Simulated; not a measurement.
# Cu3GeS4, PBE: a self-consistent calculation at fixed positions

Program: an electronic-structure code (development build), plane waves with its own PAW datasets. The cell is a known structure type with other elements put in, at an estimated volume. It was generated, and needn't be a real material.

## Input

Lengths are in Å, energies in eV and positions fractional. Keys for the starting density, mixing and convergence are left out.

```yaml
crystal:
  lattice:
    - [0.0, 5.25328524, 0.0]
    - [5.25328524, 0.0, 0.0]
    - [2.62664212, 2.62664212, -5.24548082]
  atoms:
    - { symbol: Cu, position: [0.5, 0.5, 0.0], spin: 1, spin_axis: [-0.09017, -0.31072, -0.94621] }
    - { symbol: Cu, position: [0.75, 0.25, 0.5], spin: 1, spin_axis: [-0.33702, -0.76347, -0.55094] }
    - { symbol: Cu, position: [0.25, 0.75, 0.5], spin: 1, spin_axis: [-0.13235, -0.51134, 0.84913] }
    - { symbol: Ge, position: [0.0, 0.0, 0.0] }
    - { symbol: S, position: [0.387, 0.387, 0.736] }
    - { symbol: S, position: [0.613, 0.123, 0.264] }
    - { symbol: S, position: [0.877, 0.877, 0.736] }
    - { symbol: S, position: [0.123, 0.613, 0.264] }
kpoints:
  mp_grid: { grid: [4, 4, 4], shift: [0.0, 0.0, 0.5] }
magnetization:
  noncollinear: true
  spin_orbit: false
scf:
  occupations: { method: fermi_dirac, width: 0.1056 }
hamiltonian:
  pseudopotentials: { kind: paw }
  xc: pbe
basis:
  ecutwfc: 420
```

## Result

- Free energy: -27781.4115 eV per cell, -3472.6764 eV per atom (its zero depends on the PAW datasets)
- Energy extrapolated to zero smearing: -27781.3513 eV per cell
- Valence electrons: 95
- k-points at the start of the run: 18
- Spin: spinor wavefunctions, with every site's spin moment under 0.01 μB

Electrons near each atom are the smooth valence density's integral over a sphere (radii in Å: Cu 1.40, Ge 1.40, S 1.32). The spheres may overlap, only waves up to 11 Å⁻¹ are summed, and the values aren't ionic charges.

| Atom | Electrons |
|---|---|
| Cu 1 | 18.91 |
| Cu 2 | 19.11 |
| Cu 3 | 19.11 |
| Ge 4 | 13.12 |
| S 5 | 5.46 |
| S 6 | 5.46 |
| S 7 | 5.46 |
| S 8 | 5.46 |

Long-wave Fourier components of the smooth valence density, as its integral over the cell times exp(-iG·r), in electrons:

| h k l | d, Å | Re | Im |
|---|---|---|---|
| 0 0 1 | 5.245 | -6.80 | 0.00 |
| 0 1 0 | 4.697 | -5.60 | 0.00 |
| 0 1 1 | 4.697 | -5.60 | 0.00 |
| 1 0 0 | 4.697 | -5.60 | 0.00 |
| 1 0 1 | 4.697 | -5.60 | 0.00 |
| 1 1 1 | 3.715 | -5.22 | 0.00 |
| 1 -1 0 | 3.715 | -5.22 | 0.00 |
| 1 1 0 | 3.031 | 53.5 | 10.6 |
| 1 1 2 | 3.031 | 53.5 | -10.6 |
| 1 -1 1 | 3.031 | 53.5 | 10.6 |
| 1 -1 -1 | 3.031 | 53.5 | -10.6 |
| 0 1 2 | 2.911 | -4.77 | 0.00 |
| 0 1 -1 | 2.911 | -4.77 | 0.00 |
| 1 0 2 | 2.911 | -4.77 | 0.00 |

This state isn't known to be the ground state.
